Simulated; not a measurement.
# Pd6Bi4Cl2, a composed functional: a self-consistent calculation at fixed positions

Program: an electronic-structure code (development build), plane waves with its own PAW datasets. The cell is a known structure type with other elements put in, then strained and with its atoms displaced. It was generated, and needn't be a real material.

## Input

Lengths are in Å, energies in eV and positions fractional. Keys for the starting density, mixing and convergence are left out.

```yaml
crystal:
  lattice:
    - [6.118254, 3.674448, 0.112319]
    - [6.106046, -3.65335, 0.08723]
    - [-0.097746, -0.021238, -5.966999]
  atoms:
    - { symbol: Pd, position: [0.951796, 0.048169, 0.975255] }
    - { symbol: Pd, position: [0.050239, 0.956734, 0.481581] }
    - { symbol: Bi, position: [0.648439, 0.999535, 0.683071] }
    - { symbol: Bi, position: [0.343262, 0.012016, 0.181712] }
    - { symbol: Bi, position: [0.009591, 0.350967, 0.69477] }
    - { symbol: Bi, position: [0.974113, 0.657305, 0.204652] }
    - { symbol: Cl, position: [0.282676, 0.717362, 0.792643] }
    - { symbol: Cl, position: [0.713724, 0.272983, 0.303286] }
    - { symbol: Pd, position: [0.420234, 0.324657, 0.994797] }
    - { symbol: Pd, position: [0.584811, 0.659684, 0.504015] }
    - { symbol: Pd, position: [0.668808, 0.574904, 0.992685] }
    - { symbol: Pd, position: [0.335527, 0.420101, 0.502838] }
kpoints:
  mp_grid: { grid: [3, 3, 3], shift: [0.0, 0.5, 0.5] }
magnetization:
  spin_polarized: false
scf:
  occupations: { method: fermi_dirac, width: 0.0112 }
  lower_state_search: "off"
hamiltonian:
  pseudopotentials: { kind: paw }
  xc: { exchange: r2scan, correlation: pbesol }
basis:
  ecutwfc: 500
```

## Result

- Free energy: -93841.6287 eV per cell, -7820.1357 eV per atom (its zero depends on the PAW datasets)
- Energy extrapolated to zero smearing: -93841.6265 eV per cell
- Valence electrons: 182
- k-points at the start of the run: 14
- Spin: not polarised

Electrons near each atom are the smooth valence density's integral over a sphere (radii in Å: Pd 1.40, Bi 1.40, Cl 1.28). The spheres may overlap, only waves up to 11 Å⁻¹ are summed, and the values aren't ionic charges.

| Atom | Electrons |
|---|---|
| Pd 1 | 17.20 |
| Pd 2 | 17.22 |
| Bi 3 | 12.75 |
| Bi 4 | 12.74 |
| Bi 5 | 12.75 |
| Bi 6 | 12.74 |
| Cl 7 | 6.29 |
| Cl 8 | 6.28 |
| Pd 9 | 17.18 |
| Pd 10 | 17.16 |
| Pd 11 | 17.18 |
| Pd 12 | 17.19 |

Long-wave Fourier components of the smooth valence density, as its integral over the cell times exp(-iG·r), in electrons:

| h k l | d, Å | Re | Im |
|---|---|---|---|
| 1 0 0 | 6.293 | -5.46 | 1.35 |
| 0 1 0 | 6.275 | -4.86 | -2.32 |
| 1 1 0 | 6.110 | 13.4 | -0.48 |
| 0 0 1 | 5.965 | -1.10 | 2.50 |
| 1 0 -1 | 4.379 | 5.57 | 11.3 |
| 0 1 -1 | 4.347 | -6.18 | -10.5 |
| 1 1 -1 | 4.339 | -1.50 | -2.86 |
| 0 1 1 | 4.300 | 8.90 | -13.0 |
| 1 0 1 | 4.281 | -6.12 | 9.05 |
| 1 1 1 | 4.200 | -0.72 | -0.11 |
| 1 -1 0 | 3.664 | 40.4 | -3.16 |
| 2 1 0 | 3.565 | 39.0 | -1.98 |
| 1 2 0 | 3.555 | 42.4 | 1.62 |
| 2 0 0 | 3.147 | 23.6 | 0.88 |

This state isn't known to be the ground state.
